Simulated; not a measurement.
# W2Rh6, r2SCAN: a self-consistent calculation at fixed positions

Program: an electronic-structure code (development build), plane waves with its own PAW datasets. The cell matches entry 1523678 of the Crystallography Open Database, at 1.030 times its volume per atom.

## Input

Lengths are in Å, energies in eV and positions fractional. Keys for the starting density, mixing and convergence are left out.

```yaml
crystal:
  lattice:
    - [5.506338, 0.0, 0.0]
    - [-2.753169, 4.768632, 0.0]
    - [0.0, 0.0, 4.392549]
  atoms:
    - { symbol: W, position: [0.3333, 0.6667, 0.25] }
    - { symbol: W, position: [0.6666, 0.3333, 0.75] }
    - { symbol: Rh, position: [0.833, 0.666, 0.25] }
    - { symbol: Rh, position: [0.167, 0.833, 0.75] }
    - { symbol: Rh, position: [0.334, 0.167, 0.25] }
    - { symbol: Rh, position: [0.167, 0.334, 0.75] }
    - { symbol: Rh, position: [0.833, 0.167, 0.25] }
    - { symbol: Rh, position: [0.666, 0.833, 0.75] }
kpoints:
  mp_grid: { grid: [4, 4, 4], shift: [0.0, 0.0, 0.5] }
magnetization:
  spin_polarized: false
scf:
  occupations: { method: fermi_dirac, width: 0.14 }
  lower_state_search: "off"
hamiltonian:
  pseudopotentials: { kind: paw }
  xc: r2scan
basis:
  ecutwfc: 500
```

## Result

- Free energy: -59288.5937 eV per cell, -7411.0742 eV per atom (its zero depends on the PAW datasets)
- Energy extrapolated to zero smearing: -59288.4123 eV per cell
- Valence electrons: 130
- k-points at the start of the run: 14
- Spin: not polarised

Electrons near each atom are the smooth valence density's integral over a sphere (radii in Å: W 1.40, Rh 1.40). The spheres may overlap, only waves up to 11 Å⁻¹ are summed, and the values aren't ionic charges.

| Atom | Electrons |
|---|---|
| W 1 | 12.40 |
| W 2 | 12.40 |
| Rh 3 | 16.51 |
| Rh 4 | 16.51 |
| Rh 5 | 16.51 |
| Rh 6 | 16.51 |
| Rh 7 | 16.51 |
| Rh 8 | 16.51 |

Long-wave Fourier components of the smooth valence density, as its integral over the cell times exp(-iG·r), in electrons:

| h k l | d, Å | Re | Im |
|---|---|---|---|
| 0 1 0 | 4.769 | 3.21 | 0.00 |
| 1 0 0 | 4.769 | 3.20 | 0.00 |
| 1 -1 0 | 4.769 | 3.20 | 0.00 |
| 0 1 1 | 3.231 | -6.14 | 0.00 |
| 0 1 -1 | 3.231 | 6.14 | 0.00 |
| 1 0 1 | 3.231 | 6.14 | 0.00 |
| 1 0 -1 | 3.231 | -6.14 | 0.00 |
| 1 -1 1 | 3.231 | -6.14 | 0.00 |
| 1 -1 -1 | 3.231 | 6.14 | 0.00 |
| 1 1 0 | 2.753 | -6.70 | 0.00 |
| 1 -2 0 | 2.753 | -6.70 | 0.00 |
| 2 -1 0 | 2.753 | -6.70 | 0.01 |
| 0 2 0 | 2.384 | -30.7 | 0.00 |
| 2 0 0 | 2.384 | -30.7 | 0.00 |

This state isn't known to be the ground state.
